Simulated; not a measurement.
# Fe2O2, PBE +U: a self-consistent calculation at fixed positions

Program: an electronic-structure code (development build), plane waves with its own PAW datasets. The cell is a known structure type with other elements put in, at an estimated volume. It was generated, and needn't be a real material.

## Input

Lengths are in Å, energies in eV and positions fractional. Keys for the starting density, mixing and convergence are left out.

```yaml
crystal:
  lattice:
    - [4.31101176, 2.15550588, 2.15550588]
    - [2.15550588, 4.31101176, 2.15550588]
    - [2.15550588, 2.15550588, 4.31101176]
  symmetry: { detect: false, time_reversal: true }
  atoms:
    - { symbol: Fe, position: [0.0, 0.0, 0.0], spin: 4.0 }
    - { symbol: Fe, position: [0.5, 0.5, 0.5], spin: -4.0 }
    - { symbol: O, position: [0.25, 0.25, 0.25] }
    - { symbol: O, position: [0.75, 0.75, 0.75] }
kpoints:
  mp_grid: { grid: [7, 7, 7], shift: [0.5, 0.5, 0.5] }
magnetization:
  spin_polarized: true
scf:
  occupations: { method: fermi_dirac }
hamiltonian:
  pseudopotentials: { kind: paw }
  xc: pbe
  hubbard:
    projectors: all-electron-ortho-atomic
    sites: [{ species: Fe, l: d, u_eff: 3.52 }]
basis:
  ecutwfc: 420
```

## Result

- Free energy: -10092.2052 eV per cell, -2523.0513 eV per atom (its zero depends on the PAW datasets)
- Energy extrapolated to zero smearing: -10092.2052 eV per cell
- Valence electrons: 44
- k-points at the start of the run: 172
- Spin: collinear
- Total spin moment of the cell: about 0.0 μB

Electrons near each atom are the smooth valence density's integral over a sphere (radii in Å: Fe 1.40, O 0.95). The spheres may overlap, only waves up to 11 Å⁻¹ are summed, and the values aren't ionic charges. The spin moments are the program's own, from other spheres that don't overlap.

| Atom | Electrons | Spin moment, μB |
|---|---|---|
| Fe 1 | 15.46 | 3.40 |
| Fe 2 | 15.46 | -3.40 |
| O 3 | 5.73 | 0.00 |
| O 4 | 5.73 | 0.00 |

Long-wave Fourier components of the smooth valence density, as its integral over the cell times exp(-iG·r), in electrons:

| h k l | d, Å | Re | Im |
|---|---|---|---|
| 1 0 1 | 2.489 | 12.4 | 0.00 |
| 1 1 0 | 2.489 | 12.4 | 0.00 |
| 0 1 1 | 2.489 | 12.3 | 0.00 |
| 2 2 2 | 2.489 | 12.5 | 0.00 |
| 1 1 2 | 2.155 | 24.7 | 0.00 |
| 1 2 1 | 2.155 | 24.7 | 0.00 |
| 2 1 1 | 2.155 | 24.8 | 0.00 |
| 2 1 2 | 1.978 | -0.20 | 0.00 |
| 2 2 1 | 1.978 | 0.20 | 0.00 |
| 2 3 2 | 1.659 | 0.26 | 0.00 |
| 2 2 3 | 1.659 | -0.26 | 0.00 |
| 0 1 -1 | 1.524 | 16.0 | 0.00 |
| 3 2 3 | 1.524 | 16.2 | 0.00 |
| 1 0 -1 | 1.524 | 15.8 | 0.00 |

This state isn't known to be the ground state.
